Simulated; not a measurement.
# Si2Mg2Cu4S8, a composed functional: a self-consistent calculation at fixed positions

Program: an electronic-structure code (development build), plane waves with its own PAW datasets. The cell is a crystal's, with a point defect. It was generated, and needn't be a real material.

## Input

Lengths are in Å, energies in eV and positions fractional. Keys for the starting density, mixing and convergence are left out.

```yaml
crystal:
  lattice:
    - [8.058236, -0.333499, -0.09136]
    - [-0.285024, 6.299269, 0.292255]
    - [-0.074749, 0.279786, 6.49828]
  atoms:
    - { symbol: Si, position: [0.99942, 0.324264, 0.998884] }
    - { symbol: Mg, position: [0.502863, 0.682272, 0.502502] }
    - { symbol: Cu, position: [0.249439, 0.173608, 0.492972] }
    - { symbol: Cu, position: [0.251154, 0.824456, 0.993094] }
    - { symbol: Cu, position: [0.742801, 0.188456, 0.493379] }
    - { symbol: Cu, position: [0.750238, 0.821812, 0.986795] }
    - { symbol: Si, position: [0.998532, 0.655707, 0.505495] }
    - { symbol: Mg, position: [0.50123, 0.340624, 0.012927] }
    - { symbol: S, position: [0.230611, 0.162348, 0.12051] }
    - { symbol: S, position: [0.276513, 0.839618, 0.617716] }
    - { symbol: S, position: [0.767269, 0.160911, 0.130871] }
    - { symbol: S, position: [0.732062, 0.846038, 0.617516] }
    - { symbol: S, position: [0.999567, 0.30533, 0.648004] }
    - { symbol: S, position: [0.507402, 0.695757, 0.155195] }
    - { symbol: S, position: [0.002023, 0.636708, 0.108555] }
    - { symbol: S, position: [0.502034, 0.357955, 0.605919] }
kpoints:
  mp_grid: { grid: [3, 3, 3], shift: [0.0, 0.0, 0.5] }
magnetization:
  spin_polarized: false
scf:
  occupations: { method: methfessel_paxton, width: 0.1037 }
  lower_state_search: "off"
hamiltonian:
  pseudopotentials: { kind: paw }
  xc: { exchange: r2scan, correlation: pbe }
basis:
  ecutwfc: 500
```

## Result

- Free energy: -38908.3234 eV per cell, -2431.7702 eV per atom (its zero depends on the PAW datasets)
- Energy extrapolated to zero smearing: -38908.3254 eV per cell
- Valence electrons: 152
- k-points at the start of the run: 14
- Spin: not polarised

Electrons near each atom are the smooth valence density's integral over a sphere (radii in Å: Si 1.40, Mg 1.40, Cu 1.40, S 1.32). The spheres may overlap, only waves up to 11 Å⁻¹ are summed, and the values aren't ionic charges.

| Atom | Electrons |
|---|---|
| Si 1 | 3.57 |
| Mg 2 | 9.88 |
| Cu 3 | 18.53 |
| Cu 4 | 18.44 |
| Cu 5 | 18.57 |
| Cu 6 | 18.46 |
| Si 7 | 2.82 |
| Mg 8 | 8.87 |
| S 9 | 5.44 |
| S 10 | 5.39 |
| S 11 | 5.46 |
| S 12 | 5.42 |
| S 13 | 5.42 |
| S 14 | 5.50 |
| S 15 | 5.44 |
| S 16 | 5.52 |

Long-wave Fourier components of the smooth valence density, as its integral over the cell times exp(-iG·r), in electrons:

| h k l | d, Å | Re | Im |
|---|---|---|---|
| 1 0 0 | 8.034 | -13.5 | 0.58 |
| 0 0 1 | 6.478 | -0.76 | -0.31 |
| 0 1 0 | 6.264 | 20.2 | -0.03 |
| 1 -1 0 | 5.157 | 5.00 | 2.12 |
| 1 0 -1 | 5.085 | 4.74 | -1.13 |
| 1 0 1 | 5.002 | 3.82 | 0.39 |
| 1 1 0 | 4.748 | 5.79 | -5.28 |
| 0 1 1 | 4.715 | -3.41 | 42.5 |
| 0 1 -1 | 4.317 | 2.83 | 40.6 |
| 1 -1 -1 | 4.209 | 1.13 | -9.51 |
| 2 0 0 | 4.017 | -45.0 | -1.90 |
| 1 1 1 | 3.937 | -1.08 | 10.5 |
| 1 -1 1 | 3.880 | -0.18 | -8.73 |
| 1 1 -1 | 3.730 | -0.97 | 11.7 |

This state isn't known to be the ground state.
